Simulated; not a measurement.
# I2Nd2O2, a composed functional: a self-consistent calculation at fixed positions

Program: an electronic-structure code (development build), plane waves with its own PAW datasets. The cell is a known structure type with other elements put in, at an estimated volume. It was generated, and needn't be a real material.

## Input

Lengths are in Å, energies in eV and positions fractional. Keys for the starting density, mixing and convergence are left out.

```yaml
crystal:
  lattice:
    - [3.960177, 0.0, 0.0]
    - [0.0, 3.960177, 0.0]
    - [0.0, 0.0, 9.338559]
  atoms:
    - { symbol: I, position: [0.0, 0.5, 0.68] }
    - { symbol: I, position: [0.5, 0.0, 0.32] }
    - { symbol: Nd, position: [0.0, 0.5, 0.125] }
    - { symbol: Nd, position: [0.5, 0.0, 0.875] }
    - { symbol: O, position: [0.0, 0.0, 0.0] }
    - { symbol: O, position: [0.5, 0.5, 0.0] }
kpoints:
  mp_grid: { grid: [5, 5, 2], shift: [0.0, 0.0, 0.0] }
magnetization:
  spin_polarized: false
scf:
  occupations: { method: fermi_dirac }
  lower_state_search: "off"
hamiltonian:
  pseudopotentials: { kind: paw }
  xc:
    exchange: { pbe: { weight: 1.0, kappa: 0.894, mu: 0.2555 } }
    correlation: lyp
basis:
  ecutwfc: 420
```

## Result

- Free energy: -30967.9115 eV per cell, -5161.3186 eV per atom (its zero depends on the PAW datasets)
- Energy extrapolated to zero smearing: -30967.4063 eV per cell
- Valence electrons: 74
- k-points at the start of the run: 12
- Spin: not polarised

Electrons near each atom are the smooth valence density's integral over a sphere (radii in Å: I 1.40, Nd 1.40, O 0.95). The spheres may overlap, only waves up to 11 Å⁻¹ are summed, and the values aren't ionic charges.

| Atom | Electrons |
|---|---|
| I 1 | 15.18 |
| I 2 | 15.18 |
| Nd 3 | 11.65 |
| Nd 4 | 11.65 |
| O 5 | 5.76 |
| O 6 | 5.76 |

Long-wave Fourier components of the smooth valence density, as its integral over the cell times exp(-iG·r), in electrons:

| h k l | d, Å | Re | Im |
|---|---|---|---|
| 0 0 1 | 9.339 | 16.0 | 0.00 |
| 0 0 2 | 4.669 | -6.24 | 0.00 |
| 0 1 1 | 3.646 | 0.00 | -9.93 |
| 0 1 -1 | 3.646 | 0.00 | 9.93 |
| 1 0 1 | 3.646 | 0.00 | 9.93 |
| 1 0 -1 | 3.646 | 0.00 | -9.93 |
| 0 0 3 | 3.113 | 19.7 | 0.00 |
| 0 1 2 | 3.020 | 0.00 | 29.0 |
| 0 1 -2 | 3.020 | 0.00 | -29.0 |
| 1 0 2 | 3.020 | 0.00 | -29.0 |
| 1 0 -2 | 3.020 | 0.00 | 29.0 |
| 1 1 0 | 2.800 | -22.3 | 0.00 |
| 1 -1 0 | 2.800 | -22.3 | 0.00 |
| 1 1 1 | 2.682 | 8.19 | 0.00 |

This state isn't known to be the ground state.
